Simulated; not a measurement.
# Al2Si2Na2, PBE: a self-consistent calculation at fixed positions

Program: an electronic-structure code (development build), plane waves with its own PAW datasets. The cell is a crystal's, with a point defect. It was generated, and needn't be a real material.

## Input

Lengths are in Å, energies in eV and positions fractional. Keys for the starting density, mixing and convergence are left out.

```yaml
crystal:
  lattice:
    - [4.116411, 0.036907, 0.003691]
    - [0.036907, 4.129384, 0.046529]
    - [0.006586, 0.083032, 7.104408]
  atoms:
    - { symbol: Al, position: [0.81816, 0.293036, 0.985669] }
    - { symbol: Si, position: [0.266297, 0.691845, 0.030221] }
    - { symbol: Al, position: [0.280343, 0.293901, 0.202287] }
    - { symbol: Si, position: [0.667873, 0.756607, 0.82528] }
    - { symbol: Na, position: [0.292598, 0.232995, 0.632834] }
    - { symbol: Na, position: [0.729122, 0.720089, 0.394844] }
kpoints:
  mp_grid: { grid: [5, 4, 3], shift: [0.5, 0.0, 0.0] }
magnetization:
  spin_polarized: false
scf:
  occupations: { method: gaussian, width: 0.0858 }
  lower_state_search: "off"
hamiltonian:
  pseudopotentials: { kind: paw }
  xc: pbe
basis:
  ecutwfc: 420
```

## Result

- Free energy: -5316.8026 eV per cell, -886.1338 eV per atom (its zero depends on the PAW datasets)
- Energy extrapolated to zero smearing: -5316.7987 eV per cell
- Valence electrons: 32
- k-points at the start of the run: 31
- Spin: not polarised

Electrons near each atom are the smooth valence density's integral over a sphere (radii in Å: Al 1.40, Si 1.40, Na 1.40). The spheres may overlap, only waves up to 11 Å⁻¹ are summed, and the values aren't ionic charges.

| Atom | Electrons |
|---|---|
| Al 1 | 2.39 |
| Si 2 | 3.72 |
| Al 3 | 2.52 |
| Si 4 | 3.54 |
| Na 5 | 8.32 |
| Na 6 | 8.29 |

Long-wave Fourier components of the smooth valence density, as the integral over the cell of the density times exp(-iG·r), in electrons:

| h k l | d, Å | Re | Im |
|---|---|---|---|
| 0 0 1 | 7.103 | -4.58 | 1.33 |
| 0 1 0 | 4.128 | -2.02 | 1.42 |
| 1 0 0 | 4.116 | -3.96 | -0.17 |
| 0 1 1 | 3.605 | 7.00 | 2.19 |
| 1 0 1 | 3.564 | 8.48 | -2.71 |
| 1 0 -1 | 3.559 | -4.98 | 0.01 |
| 0 0 2 | 3.551 | 1.68 | 0.15 |
| 0 1 -1 | 3.534 | -7.87 | -1.50 |
| 1 1 0 | 2.941 | -12.8 | -1.30 |
| 1 -1 0 | 2.889 | 12.6 | -1.58 |
| 1 1 1 | 2.734 | 8.21 | -0.71 |
| 0 1 2 | 2.723 | -13.5 | 0.69 |
| 1 1 -1 | 2.701 | 10.9 | 2.28 |
| 1 0 2 | 2.691 | -13.0 | 2.13 |

This state isn't known to be the ground state.
